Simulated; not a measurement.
# Se2Na2Ru2, PBE: a self-consistent calculation at fixed positions

Program: an electronic-structure code (development build), plane waves with its own PAW datasets. The cell is a known structure type with other elements put in, then strained and with its atoms displaced. It was generated, and needn't be a real material.

## Input

Lengths are in Å, energies in eV and positions fractional. Keys for the starting density, mixing and convergence are left out.

```yaml
crystal:
  lattice:
    - [4.236897, -0.096168, 0.099548]
    - [-0.096168, 4.020975, -0.052227]
    - [0.165589, -0.086875, 6.978782]
  atoms:
    - { symbol: Se, position: [0.242728, 0.202198, 0.728614] }
    - { symbol: Se, position: [0.817269, 0.789233, 0.2823] }
    - { symbol: Na, position: [0.319382, 0.22708, 0.117029] }
    - { symbol: Na, position: [0.713473, 0.776375, 0.862225] }
    - { symbol: Ru, position: [0.788429, 0.255419, 0.506356] }
    - { symbol: Ru, position: [0.281655, 0.672891, 0.50937] }
kpoints:
  mp_grid: { grid: [4, 5, 3], shift: [0.5, 0.5, 0.0] }
magnetization:
  spin_polarized: false
scf:
  occupations: { method: fermi_dirac }
  lower_state_search: "off"
hamiltonian:
  pseudopotentials: { kind: paw }
  xc: pbe
basis:
  ecutwfc: 420
```

## Result

- Free energy: -25669.3211 eV per cell, -4278.2202 eV per atom (its zero depends on the PAW datasets)
- Energy extrapolated to zero smearing: -25669.2517 eV per cell
- Valence electrons: 82
- k-points at the start of the run: 30
- Spin: not polarised

Electrons near each atom are the smooth valence density's integral over a sphere (radii in Å: Se 1.40, Na 1.40, Ru 1.40). The spheres may overlap, only waves up to 11 Å⁻¹ are summed, and the values aren't ionic charges.

| Atom | Electrons |
|---|---|
| Se 1 | 15.20 |
| Se 2 | 15.14 |
| Na 3 | 8.33 |
| Na 4 | 8.34 |
| Ru 5 | 15.13 |
| Ru 6 | 15.11 |

Long-wave Fourier components of the smooth valence density, as its integral over the cell times exp(-iG·r), in electrons:

| h k l | d, Å | Re | Im |
|---|---|---|---|
| 0 0 1 | 6.971 | -22.4 | 2.36 |
| 1 0 0 | 4.230 | 1.58 | -0.73 |
| 0 1 0 | 4.017 | 3.16 | -1.21 |
| 1 0 1 | 3.693 | 8.68 | -4.41 |
| 1 0 -1 | 3.544 | -17.9 | 2.71 |
| 0 1 -1 | 3.517 | -6.42 | -0.76 |
| 0 0 2 | 3.486 | -1.24 | -0.68 |
| 0 1 1 | 3.445 | 18.2 | 0.34 |
| 1 -1 0 | 2.982 | 16.0 | 2.38 |
| 1 1 0 | 2.849 | -13.2 | 4.52 |
| 1 -1 1 | 2.793 | 16.4 | -7.79 |
| 1 0 2 | 2.753 | -22.5 | 2.45 |
| 1 -1 -1 | 2.693 | 23.5 | -7.71 |
| 0 1 -2 | 2.664 | 8.89 | -3.16 |

This state isn't known to be the ground state.
